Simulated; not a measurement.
# H4O8S2, PBE: a self-consistent calculation at fixed positions

Program: an electronic-structure code (development build), plane waves with its own PAW datasets. The cell is disordered. It was generated, and needn't be a real material.

## Input

Lengths are in Å, energies in eV and positions fractional. Keys for the starting density, mixing and convergence are left out.

```yaml
crystal:
  lattice:
    - [5.616388, -0.235883, -0.712692]
    - [-0.115467, 4.742538, -0.205746]
    - [-1.344729, -0.045748, 6.36533]
  atoms:
    - { symbol: H, position: [0.49165, 0.323507, 0.238297] }
    - { symbol: H, position: [0.79588, 0.31464, 0.428322] }
    - { symbol: H, position: [0.719629, 0.514761, 0.097122] }
    - { symbol: H, position: [0.120768, 0.383573, 0.592389] }
    - { symbol: O, position: [0.64369, 0.129398, 0.63141] }
    - { symbol: O, position: [0.42522, 0.670227, 0.726283] }
    - { symbol: O, position: [0.062581, 0.549354, 0.306509] }
    - { symbol: O, position: [0.579217, 0.738439, 0.297308] }
    - { symbol: O, position: [0.843744, 0.826576, 0.886003] }
    - { symbol: O, position: [0.286736, 0.877518, 0.987715] }
    - { symbol: O, position: [0.954536, 0.757801, 0.580828] }
    - { symbol: O, position: [0.69652, 0.093203, 0.110628] }
    - { symbol: S, position: [0.198805, 0.059686, 0.344124] }
    - { symbol: S, position: [0.059521, 0.347814, 0.925893] }
kpoints:
  mp_grid: { grid: [4, 4, 3], shift: [0.5, 0.5, 0.5] }
magnetization:
  spin_polarized: false
scf:
  occupations: { method: fermi_dirac }
  lower_state_search: "off"
hamiltonian:
  pseudopotentials: { kind: paw }
  xc: pbe
basis:
  ecutwfc: 420
```

## Result

- Free energy: -6361.6860 eV per cell, -454.4061 eV per atom (its zero depends on the PAW datasets)
- Energy extrapolated to zero smearing: -6361.4689 eV per cell
- Valence electrons: 64
- k-points at the start of the run: 24
- Spin: not polarised

Electrons near each atom are the smooth valence density's integral over a sphere (radii in Å: H 0.66, O 0.95, S 1.32). The spheres may overlap, only waves up to 11 Å⁻¹ are summed, and the values aren't ionic charges.

| Atom | Electrons |
|---|---|
| H 1 | 0.38 |
| H 2 | 0.34 |
| H 3 | 0.32 |
| H 4 | 0.37 |
| O 5 | 5.12 |
| O 6 | 5.09 |
| O 7 | 5.20 |
| O 8 | 5.12 |
| O 9 | 5.09 |
| O 10 | 5.10 |
| O 11 | 5.10 |
| O 12 | 5.14 |
| S 13 | 4.57 |
| S 14 | 4.56 |

Long-wave Fourier components of the smooth valence density, as its integral over the cell times exp(-iG·r), in electrons:

| h k l | d, Å | Re | Im |
|---|---|---|---|
| 0 0 1 | 6.133 | 1.83 | -0.68 |
| 1 0 0 | 5.337 | 2.47 | 3.33 |
| 1 0 -1 | 4.911 | 1.57 | -0.38 |
| 0 1 0 | 4.729 | 6.09 | 11.7 |
| 0 1 -1 | 3.874 | 7.55 | -1.95 |
| 1 -1 0 | 3.687 | -7.26 | 5.02 |
| 0 1 1 | 3.627 | 1.57 | 0.47 |
| 1 0 1 | 3.493 | -1.81 | -1.13 |
| 1 -1 -1 | 3.438 | -1.07 | 1.27 |
| 1 1 0 | 3.408 | -3.15 | 4.99 |
| 1 1 -1 | 3.376 | 6.52 | -8.89 |
| 1 0 -2 | 3.147 | -0.51 | -7.42 |
| 0 0 2 | 3.066 | -2.83 | 0.27 |
| 1 -1 1 | 2.940 | -1.30 | 5.44 |

This state isn't known to be the ground state.
